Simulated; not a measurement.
# Na2Ga2Se3S, r2SCAN: a self-consistent calculation at fixed positions

Program: an electronic-structure code (development build), plane waves with its own PAW datasets. The cell is a crystal's, with a point defect. It was generated, and needn't be a real material.

## Input

Lengths are in Å, energies in eV and positions fractional. Keys for the starting density, mixing and convergence are left out.

```yaml
crystal:
  lattice:
    - [5.674274, 3.290108, 0.047818]
    - [-1.891941, 3.291002, 0.020495]
    - [1.915487, 1.15228, 6.724286]
  atoms:
    - { symbol: Na, position: [0.002277, 0.043474, 0.051377] }
    - { symbol: Na, position: [0.500762, 0.46856, 0.020057] }
    - { symbol: Ga, position: [0.017371, 0.497763, 0.504195] }
    - { symbol: Ga, position: [0.552514, 0.078816, 0.490343] }
    - { symbol: Se, position: [0.254378, 0.51803, 0.706903] }
    - { symbol: Se, position: [0.779167, 0.972385, 0.71304] }
    - { symbol: S, position: [0.271876, 0.021501, 0.299613] }
    - { symbol: Se, position: [0.707119, 0.52406, 0.255555] }
kpoints:
  mp_grid: { grid: [3, 5, 3], shift: [0.0, 0.5, 0.0] }
magnetization:
  spin_polarized: false
scf:
  occupations: { method: fermi_dirac }
  lower_state_search: "off"
hamiltonian:
  pseudopotentials: { kind: paw }
  xc: r2scan
basis:
  ecutwfc: 500
```

## Result

- Free energy: -27903.9443 eV per cell, -3487.9930 eV per atom (its zero depends on the PAW datasets)
- Energy extrapolated to zero smearing: -27903.9432 eV per cell
- Valence electrons: 98
- k-points at the start of the run: 23
- Spin: not polarised

Electrons near each atom are the smooth valence density's integral over a sphere (radii in Å: Na 1.40, Ga 1.40, Se 1.40, S 1.32). The spheres may overlap, only waves up to 11 Å⁻¹ are summed, and the values aren't ionic charges.

| Atom | Electrons |
|---|---|
| Na 1 | 8.31 |
| Na 2 | 8.42 |
| Ga 3 | 11.88 |
| Ga 4 | 11.95 |
| Se 5 | 15.11 |
| Se 6 | 15.13 |
| S 7 | 5.31 |
| Se 8 | 15.22 |

Long-wave Fourier components of the smooth valence density, as its integral over the cell times exp(-iG·r), in electrons:

| h k l | d, Å | Re | Im |
|---|---|---|---|
| 0 0 1 | 6.707 | -17.0 | 4.80 |
| 1 0 0 | 6.209 | -1.76 | 11.0 |
| 1 0 1 | 5.531 | 8.44 | 5.01 |
| 1 0 -1 | 3.964 | -9.96 | -6.23 |
| 0 1 0 | 3.796 | -10.2 | -3.40 |
| 1 0 2 | 3.453 | 0.90 | -12.3 |
| 0 0 2 | 3.354 | -3.57 | -14.0 |
| 0 1 1 | 3.319 | -2.30 | 7.31 |
| 0 1 -1 | 3.288 | 3.52 | -5.83 |
| 2 0 1 | 3.244 | -6.52 | -5.75 |
| 1 1 0 | 3.239 | -0.15 | 15.6 |
| 1 -1 0 | 3.239 | 2.49 | 8.62 |
| 1 1 1 | 3.143 | -7.69 | -14.3 |
| 1 -1 1 | 3.117 | -3.65 | -7.84 |

This state isn't known to be the ground state.
